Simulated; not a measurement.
# Ca2Ni2Ga4, PBE: a self-consistent calculation at fixed positions

Program: an electronic-structure code (development build), plane waves with its own PAW datasets. The cell is strained, with displaced atoms. It was generated, and needn't be a real material.

## Input

Lengths are in Å, energies in eV and positions fractional. Keys for the starting density, mixing and convergence are left out.

```yaml
crystal:
  lattice:
    - [4.128266, -0.007152, 0.028575]
    - [2.073267, -5.13812, 0.043092]
    - [-0.049007, 0.038684, -7.09845]
  atoms:
    - { symbol: Ca, position: [0.440717, 0.121843, 0.24339] }
    - { symbol: Ca, position: [0.575827, 0.867537, 0.742237] }
    - { symbol: Ni, position: [0.283661, 0.435258, 0.752581] }
    - { symbol: Ni, position: [0.732709, 0.55053, 0.250324] }
    - { symbol: Ga, position: [0.157065, 0.677094, 0.435328] }
    - { symbol: Ga, position: [0.846193, 0.333877, 0.949023] }
    - { symbol: Ga, position: [0.845314, 0.321325, 0.563469] }
    - { symbol: Ga, position: [0.156723, 0.670202, 0.062259] }
kpoints:
  mp_grid: { grid: [5, 4, 3], shift: [0.0, 0.5, 0.5] }
magnetization:
  spin_polarized: false
scf:
  occupations: { method: fermi_dirac }
  lower_state_search: "off"
hamiltonian:
  pseudopotentials: { kind: paw }
  xc: pbe
basis:
  ecutwfc: 420
```

## Result

- Free energy: -30449.1757 eV per cell, -3806.1470 eV per atom (its zero depends on the PAW datasets)
- Energy extrapolated to zero smearing: -30449.1125 eV per cell
- Valence electrons: 108
- k-points at the start of the run: 30
- Spin: not polarised

Electrons near each atom are the smooth valence density's integral over a sphere (radii in Å: Ca 1.40, Ni 1.38, Ga 1.40). The spheres may overlap, only waves up to 11 Å⁻¹ are summed, and the values aren't ionic charges.

| Atom | Electrons |
|---|---|
| Ca 1 | 8.50 |
| Ca 2 | 8.49 |
| Ni 3 | 17.76 |
| Ni 4 | 17.80 |
| Ga 5 | 12.10 |
| Ga 6 | 12.14 |
| Ga 7 | 12.07 |
| Ga 8 | 12.14 |

Long-wave Fourier components of the smooth valence density, as its integral over the cell times exp(-iG·r), in electrons:

| h k l | d, Å | Re | Im |
|---|---|---|---|
| 0 0 1 | 7.098 | 0.58 | -0.89 |
| 0 1 0 | 5.134 | -40.4 | -0.90 |
| 0 1 -1 | 4.182 | -16.1 | -1.09 |
| 0 1 1 | 4.138 | 13.2 | -0.12 |
| 1 1 0 | 3.835 | 0.89 | 0.05 |
| 1 0 0 | 3.826 | 5.93 | 0.69 |
| 0 0 2 | 3.549 | -13.4 | -1.59 |
| 1 1 -1 | 3.398 | 10.3 | 0.47 |
| 1 0 -1 | 3.380 | -11.3 | 1.16 |
| 1 0 1 | 3.355 | 11.7 | -1.83 |
| 1 1 1 | 3.350 | -12.0 | -0.24 |
| 0 1 -2 | 2.934 | 6.71 | 1.03 |
| 0 1 2 | 2.904 | 4.27 | -0.75 |
| 1 2 0 | 2.639 | -23.8 | 1.01 |

This state isn't known to be the ground state.
